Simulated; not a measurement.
# Zn4Pd2O8, a composed functional: a self-consistent calculation at fixed positions

Program: an electronic-structure code (development build), plane waves with its own PAW datasets. The cell matches entry 1541397 of the Crystallography Open Database, at 1.002 times its volume per atom.

## Input

Lengths are in Å, energies in eV and positions fractional. Keys for the starting density, mixing and convergence are left out.

```yaml
crystal:
  lattice:
    - [0.0, 4.2573, 4.2573]
    - [4.2573, 0.0, 4.2573]
    - [4.2573, 4.2573, 0.0]
  atoms:
    - { symbol: Zn, position: [0.5, 0.5, 0.5] }
    - { symbol: Zn, position: [0.0, 0.5, 0.5] }
    - { symbol: Zn, position: [0.5, 0.5, 0.0] }
    - { symbol: Zn, position: [0.5, 0.0, 0.5] }
    - { symbol: Pd, position: [0.875, 0.875, 0.875] }
    - { symbol: Pd, position: [0.125, 0.125, 0.125] }
    - { symbol: O, position: [0.25, 0.25, 0.25] }
    - { symbol: O, position: [0.25, 0.75, 0.75] }
    - { symbol: O, position: [0.25, 0.25, 0.75] }
    - { symbol: O, position: [0.75, 0.25, 0.75] }
    - { symbol: O, position: [0.75, 0.25, 0.25] }
    - { symbol: O, position: [0.75, 0.75, 0.75] }
    - { symbol: O, position: [0.25, 0.75, 0.25] }
    - { symbol: O, position: [0.75, 0.75, 0.25] }
kpoints:
  mp_grid: { grid: [4, 4, 4], shift: [0.0, 0.0, 0.0] }
magnetization:
  spin_polarized: false
scf:
  occupations: { method: fermi_dirac, width: 0.038 }
  lower_state_search: "off"
hamiltonian:
  pseudopotentials: { kind: paw }
  xc: { exchange: r2scan, correlation: pbesol }
basis:
  ecutwfc: 500
```

## Result

- Free energy: -31858.3571 eV per cell, -2275.5969 eV per atom (its zero depends on the PAW datasets)
- Energy extrapolated to zero smearing: -31858.3413 eV per cell
- Valence electrons: 132
- k-points at the start of the run: 8
- Spin: not polarised

Electrons near each atom are the smooth valence density's integral over a sphere (radii in Å: Zn 1.40, Pd 1.40, O 0.95). The spheres may overlap, only waves up to 11 Å⁻¹ are summed, and the values aren't ionic charges.

| Atom | Electrons |
|---|---|
| Zn 1 | 11.41 |
| Zn 2 | 11.41 |
| Zn 3 | 11.41 |
| Zn 4 | 11.41 |
| Pd 5 | 18.29 |
| Pd 6 | 18.29 |
| O 7 | 5.73 |
| O 8 | 5.73 |
| O 9 | 5.73 |
| O 10 | 5.73 |
| O 11 | 5.73 |
| O 12 | 5.73 |
| O 13 | 5.73 |
| O 14 | 5.73 |

Long-wave Fourier components of the smooth valence density, as its integral over the cell times exp(-iG·r), in electrons:

| h k l | d, Å | Re | Im |
|---|---|---|---|
| 0 0 1 | 4.916 | 0.61 | 0.00 |
| 0 1 0 | 4.916 | 0.61 | 0.00 |
| 1 0 0 | 4.916 | 0.61 | 0.00 |
| 1 1 1 | 4.916 | -0.61 | 0.00 |
| 0 1 -1 | 3.010 | 22.7 | 0.00 |
| 1 0 -1 | 3.010 | 22.7 | 0.00 |
| 1 1 2 | 3.010 | -22.7 | 0.00 |
| 1 2 1 | 3.010 | -22.7 | 0.00 |
| 1 -1 0 | 3.010 | 22.7 | 0.00 |
| 2 1 1 | 3.010 | -22.7 | 0.00 |
| 0 1 2 | 2.567 | -29.6 | 0.00 |
| 0 2 1 | 2.567 | -29.6 | 0.00 |
| 1 0 2 | 2.567 | -29.6 | 0.00 |
| 1 1 -1 | 2.567 | 29.6 | 0.00 |

This state isn't known to be the ground state.
